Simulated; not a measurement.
# Fe2, PBEsol: a self-consistent calculation at fixed positions

Program: an electronic-structure code (development build), plane waves with its own PAW datasets. The system is an isolated atom, molecule or cluster in a periodic box.

## Input

Lengths are in Å, energies in eV and positions fractional. Keys for the starting density, mixing and convergence are left out.

```yaml
crystal:
  lattice:
    - [13.628898, 0.0, 0.0]
    - [0.0, 11.122073, 0.0]
    - [0.0, 0.0, 11.220057]
  atoms:
    - { symbol: Fe, position: [0.112189, 0.624335, 0.730278] }
    - { symbol: Fe, position: [0.871252, 0.696731, 0.770402] }
kpoints:
  mp_grid: { grid: [1, 1, 1], shift: [0.0, 0.0, 0.0] }
magnetization:
  spin_polarized: false
scf:
  occupations: { method: fermi_dirac, width: 0.0104 }
  lower_state_search: "off"
hamiltonian:
  pseudopotentials: { kind: paw }
  xc: pbesol
basis:
  ecutwfc: 420
```

## Result

- Free energy: -8881.8128 eV per cell, -4440.9064 eV per atom (its zero depends on the PAW datasets)
- Energy extrapolated to zero smearing: -8881.7760 eV per cell
- Valence electrons: 32
- k-points at the start of the run: 1
- Spin: not polarised

Electrons near each atom are the smooth valence density's integral over a sphere (radii in Å: Fe 1.40). The spheres may overlap, only waves up to 11 Å⁻¹ are summed, and the values aren't ionic charges.

| Atom | Electrons |
|---|---|
| Fe 1 | 14.80 |
| Fe 2 | 14.80 |

Long-wave Fourier components of the smooth valence density, as its integral over the cell times exp(-iG·r), in electrons:

| h k l | d, Å | Re | Im |
|---|---|---|---|
| 1 0 0 | 13.629 | 22.9 | 1.19 |
| 0 0 1 | 11.220 | 0.07 | 30.7 |
| 0 1 0 | 11.122 | -16.1 | 25.5 |
| 1 0 1 | 8.662 | -1.23 | 24.6 |
| 1 0 -1 | 8.662 | 1.05 | -19.4 |
| 1 1 0 | 8.617 | -15.1 | 21.5 |
| 1 -1 0 | 8.617 | -8.32 | -14.9 |
| 0 1 1 | 7.899 | -23.9 | -15.0 |
| 0 1 -1 | 7.899 | 25.3 | 16.0 |
| 1 1 1 | 6.834 | -22.2 | -15.6 |
| 1 1 -1 | 6.834 | 19.2 | 13.6 |
| 1 -1 1 | 6.834 | 16.9 | -9.53 |
| 1 -1 -1 | 6.834 | -11.7 | 6.49 |
| 2 0 0 | 6.814 | 2.03 | 0.21 |

This state isn't known to be the ground state.
